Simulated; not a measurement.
# Ba2Ti2O6, r2SCAN: a self-consistent calculation at fixed positions

Program: an electronic-structure code (development build), plane waves with its own PAW datasets. The cell matches entry 2100860 of the Crystallography Open Database, at 1.010 times its volume per atom.

## Input

Lengths are in Å, energies in eV and positions fractional. Keys for the starting density, mixing and convergence are left out.

```yaml
crystal:
  lattice:
    - [4.01283908, 4.01283908, 0.0]
    - [4.01283908, -4.01283908, 0.0]
    - [0.0, 0.0, 4.03109841]
  atoms:
    - { symbol: Ba, position: [0.0, 0.0, 0.0] }
    - { symbol: Ba, position: [0.5, 0.5, 0.0] }
    - { symbol: Ti, position: [0.0, 0.5, 0.5], spin: 1.0 }
    - { symbol: Ti, position: [0.5, 0.0, 0.5], spin: 1.0 }
    - { symbol: O, position: [0.0, 0.5, 0.0] }
    - { symbol: O, position: [0.5, 0.0, 0.0] }
    - { symbol: O, position: [0.25, 0.25, 0.5] }
    - { symbol: O, position: [0.75, 0.75, 0.5] }
    - { symbol: O, position: [0.25, 0.75, 0.5] }
    - { symbol: O, position: [0.75, 0.25, 0.5] }
kpoints:
  mp_grid: { grid: [3, 3, 5], shift: [0.5, 0.5, 0.5] }
magnetization:
  spin_polarized: true
scf:
  occupations: { method: fermi_dirac }
hamiltonian:
  pseudopotentials: { kind: paw }
  xc: r2scan
total_charge: 1
basis:
  ecutwfc: 500
```

## Result

- Free energy: -20377.2245 eV per cell, -2037.7224 eV per atom (its zero depends on the PAW datasets)
- Energy extrapolated to zero smearing: -20377.1533 eV per cell
- Valence electrons: 79
- k-points at the start of the run: 9
- Spin: collinear
- Total spin moment of the cell: about -0.9 μB

Electrons near each atom are the smooth valence density's integral over a sphere (radii in Å: Ba 1.40, Ti 1.40, O 0.95). The spheres may overlap, only waves up to 11 Å⁻¹ are summed, and the values aren't ionic charges. The spin moments are the program's own, from other spheres that don't overlap.

| Atom | Electrons | Spin moment, μB |
|---|---|---|
| Ba 1 | 7.39 | 0.00 |
| Ba 2 | 7.39 | 0.00 |
| Ti 3 | 11.47 | 0.05 |
| Ti 4 | 11.47 | 0.05 |
| O 5 | 5.67 | -0.16 |
| O 6 | 5.67 | -0.16 |
| O 7 | 5.67 | -0.17 |
| O 8 | 5.67 | -0.17 |
| O 9 | 5.67 | -0.17 |
| O 10 | 5.67 | -0.17 |

Long-wave Fourier components of the smooth valence density, as its integral over the cell times exp(-iG·r), in electrons:

| h k l | d, Å | Re | Im |
|---|---|---|---|
| 0 0 1 | 4.031 | -16.9 | 0.00 |
| 1 1 0 | 4.013 | -16.9 | 0.00 |
| 1 -1 0 | 4.013 | -16.9 | 0.00 |
| 1 1 1 | 2.844 | 11.1 | 0.00 |
| 1 1 -1 | 2.844 | 11.1 | 0.00 |
| 1 -1 1 | 2.844 | 11.1 | 0.00 |
| 1 -1 -1 | 2.844 | 11.1 | 0.00 |
| 0 2 0 | 2.837 | 11.0 | 0.00 |
| 2 0 0 | 2.837 | 11.0 | 0.00 |
| 0 2 1 | 2.320 | 14.2 | 0.00 |
| 0 2 -1 | 2.320 | 14.2 | 0.00 |
| 2 0 1 | 2.320 | 14.2 | 0.00 |
| 2 0 -1 | 2.320 | 14.2 | 0.00 |
| 0 0 2 | 2.015 | 29.9 | 0.00 |

This state isn't known to be the ground state.
